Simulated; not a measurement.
# Mn2O4, PBE: a self-consistent calculation at fixed positions

Program: an electronic-structure code (development build), plane waves with its own PAW datasets. The cell is a known structure type with other elements put in, at an estimated volume. It was generated, and needn't be a real material.

## Input

Lengths are in Å, energies in eV and positions fractional. Keys for the starting density, mixing and convergence are left out.

```yaml
crystal:
  lattice:
    - [4.4184586, 0.0, 0.0]
    - [0.0, 4.4184586, 0.0]
    - [0.0, 0.0, 2.90448117]
  atoms:
    - { symbol: Mn, position: [0.0, 0.0, 0.0], spin: -0.79 }
    - { symbol: Mn, position: [0.5, 0.5, 0.5], spin: 0.79 }
    - { symbol: O, position: [0.304, 0.304, 0.0] }
    - { symbol: O, position: [0.696, 0.696, 0.0] }
    - { symbol: O, position: [0.804, 0.196, 0.5] }
    - { symbol: O, position: [0.196, 0.804, 0.5] }
kpoints:
  mp_grid: { grid: [4, 4, 6], shift: [0.5, 0.5, 0.0] }
magnetization:
  spin_polarized: true
scf:
  occupations: { method: fermi_dirac }
  lower_state_search: "off"
hamiltonian:
  pseudopotentials: { kind: paw }
  xc: pbe
basis:
  ecutwfc: 420
```

## Result

- Free energy: -10067.6430 eV per cell, -1677.9405 eV per atom (its zero depends on the PAW datasets)
- Valence electrons: 54
- Spin: collinear
- Total spin moment of the cell: about 0.0 μB

Electrons near each atom are the smooth valence density's integral over a sphere (radii in Å: Mn 1.40, O 0.95). The spheres may overlap, only waves up to 11 Å⁻¹ are summed, and the values aren't ionic charges. The spin moments are the program's own, from other spheres that don't overlap.

| Atom | Electrons | Spin moment, μB |
|---|---|---|
| Mn 1 | 15.79 | -2.24 |
| Mn 2 | 15.79 | 2.24 |
| O 3 | 5.71 | 0.04 |
| O 4 | 5.71 | 0.04 |
| O 5 | 5.71 | -0.04 |
| O 6 | 5.71 | -0.04 |

Long-wave Fourier components of the smooth valence density, as its integral over the cell times exp(-iG·r), in electrons:

| h k l | d, Å | Re | Im |
|---|---|---|---|
| 1 1 0 | 3.124 | 22.7 | 0.00 |
| 1 -1 0 | 3.124 | 22.7 | 0.00 |
| 0 1 1 | 2.427 | 12.6 | 0.00 |
| 0 1 -1 | 2.427 | 12.6 | 0.00 |
| 1 0 1 | 2.427 | 12.6 | 0.00 |
| 1 0 -1 | 2.427 | 12.6 | 0.00 |
| 0 2 0 | 2.209 | 5.82 | 0.00 |
| 2 0 0 | 2.209 | 5.82 | 0.00 |
| 1 1 1 | 2.127 | -11.6 | 0.00 |
| 1 1 -1 | 2.127 | -11.6 | 0.00 |
| 1 -1 1 | 2.127 | 11.6 | 0.00 |
| 1 -1 -1 | 2.127 | 11.6 | 0.00 |
| 1 2 0 | 1.976 | 7.03 | 0.00 |
| 1 -2 0 | 1.976 | -7.03 | 0.00 |

This state isn't known to be the ground state.
